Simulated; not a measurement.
# KSr2H6, a composed functional: a self-consistent calculation at fixed positions

Program: an electronic-structure code (development build), plane waves with its own PAW datasets. The cell is a known structure type with other elements put in, at an estimated volume. It was generated, and needn't be a real material.

## Input

Lengths are in Å, energies in eV and positions fractional. Keys for the starting density, mixing and convergence are left out.

```yaml
crystal:
  lattice:
    - [0.0, 4.025426, 4.025426]
    - [4.025426, 0.0, 4.025426]
    - [4.025426, 4.025426, 0.0]
  atoms:
    - { symbol: K, position: [0.0, 0.0, 0.0] }
    - { symbol: Sr, position: [0.25, 0.25, 0.25] }
    - { symbol: Sr, position: [0.75, 0.75, 0.75] }
    - { symbol: H, position: [0.777, 0.223, 0.223] }
    - { symbol: H, position: [0.223, 0.777, 0.223] }
    - { symbol: H, position: [0.223, 0.777, 0.777] }
    - { symbol: H, position: [0.777, 0.223, 0.777] }
    - { symbol: H, position: [0.223, 0.223, 0.777] }
    - { symbol: H, position: [0.777, 0.777, 0.223] }
kpoints:
  mp_grid: { grid: [4, 4, 4], shift: [0.0, 0.0, 0.0] }
magnetization:
  spin_polarized: false
scf:
  occupations: { method: gaussian, width: 0.0168 }
  lower_state_search: "off"
hamiltonian:
  pseudopotentials: { kind: paw }
  xc: { exchange: { slater: 0.31, b88: 0.69 }, correlation: pbe }
basis:
  ecutwfc: 420
```

## Result

- Free energy: -8627.8981 eV per cell, -958.6553 eV per atom (its zero depends on the PAW datasets)
- Energy extrapolated to zero smearing: -8627.8967 eV per cell
- Valence electrons: 35
- k-points at the start of the run: 8
- Spin: not polarised

Electrons near each atom are the smooth valence density's integral over a sphere (radii in Å: K 1.40, Sr 1.40, H 0.66). The spheres may overlap, only waves up to 11 Å⁻¹ are summed, and the values aren't ionic charges.

| Atom | Electrons |
|---|---|
| K 1 | 8.69 |
| Sr 2 | 7.96 |
| Sr 3 | 7.96 |
| H 4 | 0.62 |
| H 5 | 0.62 |
| H 6 | 0.62 |
| H 7 | 0.62 |
| H 8 | 0.62 |
| H 9 | 0.62 |

Long-wave Fourier components of the smooth valence density, as its integral over the cell times exp(-iG·r), in electrons:

| h k l | d, Å | Re | Im |
|---|---|---|---|
| 0 0 1 | 4.648 | 7.57 | 0.00 |
| 0 1 0 | 4.648 | 7.57 | 0.00 |
| 1 0 0 | 4.648 | 7.57 | 0.00 |
| 1 1 1 | 4.648 | 7.57 | 0.00 |
| 0 1 1 | 4.025 | -3.91 | 0.00 |
| 1 0 1 | 4.025 | -3.91 | 0.00 |
| 1 1 0 | 4.025 | -3.91 | 0.00 |
| 0 1 -1 | 2.846 | 12.2 | 0.00 |
| 1 0 -1 | 2.846 | 12.2 | 0.00 |
| 1 1 2 | 2.846 | 12.2 | 0.00 |
| 1 2 1 | 2.846 | 12.2 | 0.00 |
| 1 -1 0 | 2.846 | 12.2 | 0.00 |
| 2 1 1 | 2.846 | 12.2 | 0.00 |
| 0 1 2 | 2.427 | 3.86 | 0.00 |

This state isn't known to be the ground state.
